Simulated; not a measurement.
# CdNb2, PBE: a self-consistent calculation at fixed positions

Program: an electronic-structure code (development build), plane waves with its own PAW datasets. The cell is a known structure type with other elements put in, at an estimated volume. It was generated, and needn't be a real material.

## Input

Lengths are in Å, energies in eV and positions fractional. Keys for the starting density, mixing and convergence are left out.

```yaml
crystal:
  lattice:
    - [1.70294, 2.949579, 0.0]
    - [-1.70294, 2.949579, 0.0]
    - [0.0, -1.966383, 5.366055]
  atoms:
    - { symbol: Cd, position: [0.0, 0.0, 0.0] }
    - { symbol: Nb, position: [0.25, 0.25, 0.75] }
    - { symbol: Nb, position: [0.75, 0.75, 0.25] }
kpoints:
  mp_grid: { grid: [6, 6, 4], shift: [0.5, 0.5, 0.5] }
magnetization:
  spin_polarized: false
scf:
  occupations: { method: cold, width: 0.0839 }
  lower_state_search: "off"
hamiltonian:
  pseudopotentials: { kind: paw }
  xc: pbe
basis:
  ecutwfc: 420
```

## Result

- Free energy: -17351.0495 eV per cell, -5783.6832 eV per atom (its zero depends on the PAW datasets)
- Energy extrapolated to zero smearing: -17351.0491 eV per cell
- Valence electrons: 46
- k-points at the start of the run: 42
- Spin: not polarised

Electrons near each atom are the smooth valence density's integral over a sphere (radii in Å: Cd 1.40, Nb 1.40). The spheres may overlap, only waves up to 11 Å⁻¹ are summed, and the values aren't ionic charges.

| Atom | Electrons |
|---|---|
| Cd 1 | 20.21 |
| Nb 2 | 11.61 |
| Nb 3 | 11.61 |

Long-wave Fourier components of the smooth valence density, as its integral over the cell times exp(-iG·r), in electrons:

| h k l | d, Å | Re | Im |
|---|---|---|---|
| 0 0 1 | 5.366 | 17.4 | 0.00 |
| 0 1 0 | 2.901 | 13.1 | 0.00 |
| 1 0 0 | 2.901 | 13.1 | 0.00 |
| 1 1 -1 | 2.901 | 13.1 | 0.00 |
| 0 1 -1 | 2.769 | 0.36 | 0.00 |
| 1 0 -1 | 2.769 | 0.36 | 0.00 |
| 1 1 0 | 2.769 | 0.36 | 0.00 |
| 0 0 2 | 2.683 | 0.56 | 0.00 |
| 0 1 1 | 2.379 | 21.0 | 0.00 |
| 1 0 1 | 2.379 | 21.0 | 0.00 |
| 1 1 -2 | 2.379 | 21.0 | 0.00 |
| 0 1 -2 | 2.175 | 9.95 | 0.00 |
| 1 1 1 | 2.175 | 9.96 | 0.00 |
| 1 0 -2 | 2.175 | 9.95 | 0.00 |

This state isn't known to be the ground state.
